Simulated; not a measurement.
# Bi2I6, PBE: a self-consistent calculation at fixed positions

Program: an electronic-structure code (development build), plane waves with its own PAW datasets. The cell is a known structure type with other elements put in, at an estimated volume. It was generated, and needn't be a real material.

## Input

Lengths are in Å, energies in eV and positions fractional. Keys for the starting density, mixing and convergence are left out.

```yaml
crystal:
  lattice:
    - [3.724942, 6.451789, 0.0]
    - [-3.724942, 6.451789, 0.0]
    - [0.0, -4.301193, 6.938621]
  atoms:
    - { symbol: Bi, position: [0.182, 0.182, 0.546] }
    - { symbol: Bi, position: [0.818, 0.818, 0.454] }
    - { symbol: I, position: [0.422, 0.0785, 0.2415] }
    - { symbol: I, position: [0.741, 0.422, 0.2415] }
    - { symbol: I, position: [0.0785, 0.741, 0.2415] }
    - { symbol: I, position: [0.578, 0.9215, 0.7585] }
    - { symbol: I, position: [0.259, 0.578, 0.7585] }
    - { symbol: I, position: [0.9215, 0.259, 0.7585] }
kpoints:
  mp_grid: { grid: [3, 3, 3], shift: [0.0, 0.0, 0.5] }
magnetization:
  spin_polarized: false
scf:
  occupations: { method: fermi_dirac }
  lower_state_search: "off"
hamiltonian:
  pseudopotentials: { kind: paw }
  xc: pbe
basis:
  ecutwfc: 420
```

## Result

- Free energy: -69873.7872 eV per cell, -8734.2234 eV per atom (its zero depends on the PAW datasets)
- Energy extrapolated to zero smearing: -69873.7872 eV per cell
- Valence electrons: 132
- k-points at the start of the run: 6
- Spin: not polarised

Electrons near each atom are the smooth valence density's integral over a sphere (radii in Å: Bi 1.40, I 1.40). The spheres may overlap, only waves up to 11 Å⁻¹ are summed, and the values aren't ionic charges.

| Atom | Electrons |
|---|---|
| Bi 1 | 12.70 |
| Bi 2 | 12.70 |
| I 3 | 15.08 |
| I 4 | 15.08 |
| I 5 | 15.08 |
| I 6 | 15.08 |
| I 7 | 15.08 |
| I 8 | 15.08 |

Long-wave Fourier components of the smooth valence density, as its integral over the cell times exp(-iG·r), in electrons:

| h k l | d, Å | Re | Im |
|---|---|---|---|
| 0 0 1 | 6.939 | -19.8 | 0.00 |
| 1 1 -1 | 6.163 | 8.51 | 0.00 |
| 0 1 0 | 6.163 | 8.51 | 0.00 |
| 1 0 0 | 6.163 | 8.51 | 0.00 |
| 0 1 -1 | 5.484 | -17.1 | 0.00 |
| 1 1 0 | 5.484 | -17.1 | 0.00 |
| 1 0 -1 | 5.484 | -17.1 | 0.00 |
| 1 0 1 | 4.051 | -1.41 | 0.00 |
| 0 1 1 | 4.051 | -1.41 | 0.00 |
| 1 1 -2 | 4.051 | -1.41 | 0.00 |
| 1 2 -1 | 3.725 | -16.6 | 0.00 |
| 2 1 -1 | 3.725 | -16.6 | 0.00 |
| 1 -1 0 | 3.725 | -16.6 | 0.00 |
| 0 1 -2 | 3.498 | 16.3 | 0.00 |

This state isn't known to be the ground state.
